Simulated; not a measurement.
# CoOsF5Be2Rb, PBE: a self-consistent calculation at fixed positions

Program: an electronic-structure code (development build), plane waves with its own PAW datasets. The cell is a stack of two films. It was generated, and needn't be a real material.

## Input

Lengths are in Å, energies in eV and positions fractional. Keys for the starting density, mixing and convergence are left out.

```yaml
crystal:
  lattice:
    - [4.665505, -0.03965, 0.000829]
    - [2.32586, -3.872678, -0.018881]
    - [0.001623, 0.04353, 8.49048]
  atoms:
    - { symbol: Co, position: [0.85251, 0.817721, 0.059021] }
    - { symbol: Os, position: [0.570231, 0.433731, 0.169011] }
    - { symbol: F, position: [0.908285, 0.699312, 0.897438] }
    - { symbol: F, position: [0.440881, 0.99683, 0.31995] }
    - { symbol: Be, position: [0.150821, 0.044924, 0.405479] }
    - { symbol: F, position: [0.209967, 0.066649, 0.60098] }
    - { symbol: F, position: [0.884444, 0.462092, 0.358189] }
    - { symbol: Be, position: [0.830547, 0.700921, 0.270203] }
    - { symbol: F, position: [0.056842, 0.814974, 0.360377] }
    - { symbol: Rb, position: [0.57586, 0.358722, 0.710311] }
kpoints:
  mp_grid: { grid: [5, 5, 2], shift: [0.0, 0.5, 0.5] }
magnetization:
  spin_polarized: false
scf:
  occupations: { method: fermi_dirac }
  lower_state_search: "off"
hamiltonian:
  pseudopotentials: { kind: paw }
  xc: pbe
basis:
  ecutwfc: 420
```

## Result

- Free energy: -24000.6721 eV per cell, -2400.0672 eV per atom (its zero depends on the PAW datasets)
- Energy extrapolated to zero smearing: -24000.5487 eV per cell
- Valence electrons: 81
- k-points at the start of the run: 25
- Spin: not polarised

Electrons near each atom are the smooth valence density's integral over a sphere (radii in Å: Co 1.39, Os 1.40, F 0.96, Be 1.31, Rb 1.40). The spheres may overlap, only waves up to 11 Å⁻¹ are summed, and the values aren't ionic charges.

| Atom | Electrons |
|---|---|
| Co 1 | 18.79 |
| Os 2 | 14.54 |
| F 3 | 7.10 |
| F 4 | 6.86 |
| Be 5 | 6.46 |
| F 6 | 6.72 |
| F 7 | 6.96 |
| Be 8 | 7.25 |
| F 9 | 6.90 |
| Rb 10 | 7.46 |

Long-wave Fourier components of the smooth valence density, as its integral over the cell times exp(-iG·r), in electrons:

| h k l | d, Å | Re | Im |
|---|---|---|---|
| 0 0 1 | 8.490 | 7.44 | -22.2 |
| 0 0 2 | 4.245 | -4.10 | -4.98 |
| 1 1 0 | 4.003 | -1.50 | 8.46 |
| 1 0 0 | 3.979 | 5.34 | 15.8 |
| 0 1 0 | 3.853 | -1.07 | 12.0 |
| 1 1 -1 | 3.628 | -3.90 | 20.6 |
| 1 1 1 | 3.614 | -2.43 | 19.3 |
| 1 0 1 | 3.611 | 9.59 | 20.8 |
| 1 0 -1 | 3.595 | -4.71 | 17.7 |
| 0 1 -1 | 3.522 | -12.0 | 11.6 |
| 0 1 1 | 3.495 | 0.94 | 16.6 |
| 1 1 -2 | 2.920 | -11.9 | 18.7 |
| 1 0 2 | 2.911 | 18.8 | 14.8 |
| 1 1 2 | 2.905 | -7.88 | -4.25 |

This state isn't known to be the ground state.
